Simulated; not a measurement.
# Sn3FeSr, r2SCAN: a self-consistent calculation at fixed positions

Program: an electronic-structure code (development build), plane waves with its own PAW datasets. The cell is a known structure type with other elements put in, then strained and with its atoms displaced. It was generated, and needn't be a real material.

## Input

Lengths are in Å, energies in eV and positions fractional. Keys for the starting density, mixing and convergence are left out.

```yaml
crystal:
  lattice:
    - [-0.050165, 4.852161, 0.017835]
    - [4.909554, -0.050165, -0.038333]
    - [2.473688, 2.380529, -5.512917]
  atoms:
    - { symbol: Sn, position: [0.790677, 0.254783, 0.544562] }
    - { symbol: Sn, position: [0.232521, 0.652151, 0.551243] }
    - { symbol: Sn, position: [0.425947, 0.460187, 0.141225] }
    - { symbol: Fe, position: [0.677094, 0.658877, 0.708077] }
    - { symbol: Sr, position: [0.942028, 0.03917, 0.005616] }
kpoints:
  mp_grid: { grid: [4, 4, 3], shift: [0.0, 0.0, 0.5] }
magnetization:
  spin_polarized: false
scf:
  occupations: { method: cold, width: 0.1061 }
  lower_state_search: "off"
hamiltonian:
  pseudopotentials: { kind: paw }
  xc: r2scan
basis:
  ecutwfc: 500
```

## Result

- Free energy: -26156.4751 eV per cell, -5231.2950 eV per atom (its zero depends on the PAW datasets)
- Energy extrapolated to zero smearing: -26156.4773 eV per cell
- Valence electrons: 68
- k-points at the start of the run: 26
- Spin: not polarised

Electrons near each atom are the smooth valence density's integral over a sphere (radii in Å: Sn 1.40, Fe 1.40, Sr 1.40). The spheres may overlap, only waves up to 11 Å⁻¹ are summed, and the values aren't ionic charges.

| Atom | Electrons |
|---|---|
| Sn 1 | 12.31 |
| Sn 2 | 12.33 |
| Sn 3 | 12.33 |
| Fe 4 | 15.80 |
| Sr 5 | 8.04 |

Long-wave Fourier components of the smooth valence density, as its integral over the cell times exp(-iG·r), in electrons:

| h k l | d, Å | Re | Im |
|---|---|---|---|
| 0 0 1 | 5.502 | -11.1 | 11.6 |
| 0 1 1 | 4.509 | -5.12 | -5.74 |
| 0 1 0 | 4.457 | -17.8 | 5.31 |
| 1 0 0 | 4.451 | -5.57 | 9.61 |
| 1 0 1 | 4.427 | -16.9 | -1.26 |
| 1 -1 0 | 3.486 | 8.71 | 10.1 |
| 1 1 1 | 3.416 | 9.96 | -3.16 |
| 1 -1 -1 | 2.967 | 19.0 | -1.70 |
| 0 1 2 | 2.961 | 9.85 | 2.81 |
| 1 0 -1 | 2.936 | 10.4 | -4.59 |
| 1 -1 1 | 2.923 | 20.7 | -1.06 |
| 0 1 -1 | 2.916 | 16.2 | -1.68 |
| 1 0 2 | 2.916 | 13.3 | 1.28 |
| 1 1 2 | 2.910 | 21.6 | -0.74 |

This state isn't known to be the ground state.
